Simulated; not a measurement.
# AuGe, r2SCAN: a self-consistent calculation at fixed positions

Program: an electronic-structure code (development build), plane waves with its own PAW datasets. The cell is a known structure type with other elements put in, then strained and with its atoms displaced. It was generated, and needn't be a real material.

## Input

Lengths are in Å, energies in eV and positions fractional. Keys for the starting density, mixing and convergence are left out.

```yaml
crystal:
  lattice:
    - [3.306375, -0.009807, 0.005152]
    - [-0.009807, 3.282388, 0.001364]
    - [0.005152, 0.001364, 3.306923]
  atoms:
    - { symbol: Au, position: [0.052551, 0.030288, 0.983632] }
    - { symbol: Ge, position: [0.514464, 0.44476, 0.52675] }
kpoints:
  mp_grid: { grid: [5, 6, 5], shift: [0.0, 0.0, 0.0] }
magnetization:
  spin_polarized: false
scf:
  occupations: { method: tetrahedron }
  lower_state_search: "off"
hamiltonian:
  pseudopotentials: { kind: paw }
  xc: r2scan
basis:
  ecutwfc: 500
```

## Result

- Free energy: -17465.7345 eV per cell, -8732.8673 eV per atom (its zero depends on the PAW datasets)
- Valence electrons: 33
- k-points at the start of the run: 76
- Spin: not polarised

Electrons near each atom are the smooth valence density's integral over a sphere (radii in Å: Au 1.40, Ge 1.40). The spheres may overlap, only waves up to 11 Å⁻¹ are summed, and the values aren't ionic charges.

| Atom | Electrons |
|---|---|
| Au 1 | 17.92 |
| Ge 2 | 12.83 |

Long-wave Fourier components of the smooth valence density, as its integral over the cell times exp(-iG·r), in electrons:

| h k l | d, Å | Re | Im |
|---|---|---|---|
| 0 0 1 | 3.307 | 2.62 | 3.01 |
| 1 0 0 | 3.306 | 1.89 | -3.20 |
| 0 1 0 | 3.282 | 2.87 | -5.85 |
| 1 0 1 | 2.342 | 16.7 | -4.12 |
| 1 -1 0 | 2.336 | 16.3 | -4.70 |
| 1 0 -1 | 2.334 | 16.2 | -3.16 |
| 0 1 1 | 2.331 | 16.9 | 0.66 |
| 0 1 -1 | 2.329 | 15.6 | 1.39 |
| 1 1 0 | 2.322 | 15.5 | -2.40 |
| 1 -1 1 | 1.910 | 0.70 | 3.75 |
| 1 -1 -1 | 1.907 | -0.49 | 0.32 |
| 1 1 1 | 1.903 | -1.09 | -3.22 |
| 1 1 -1 | 1.898 | -1.16 | -6.59 |
| 0 0 2 | 1.653 | 10.6 | -1.05 |

This state isn't known to be the ground state.
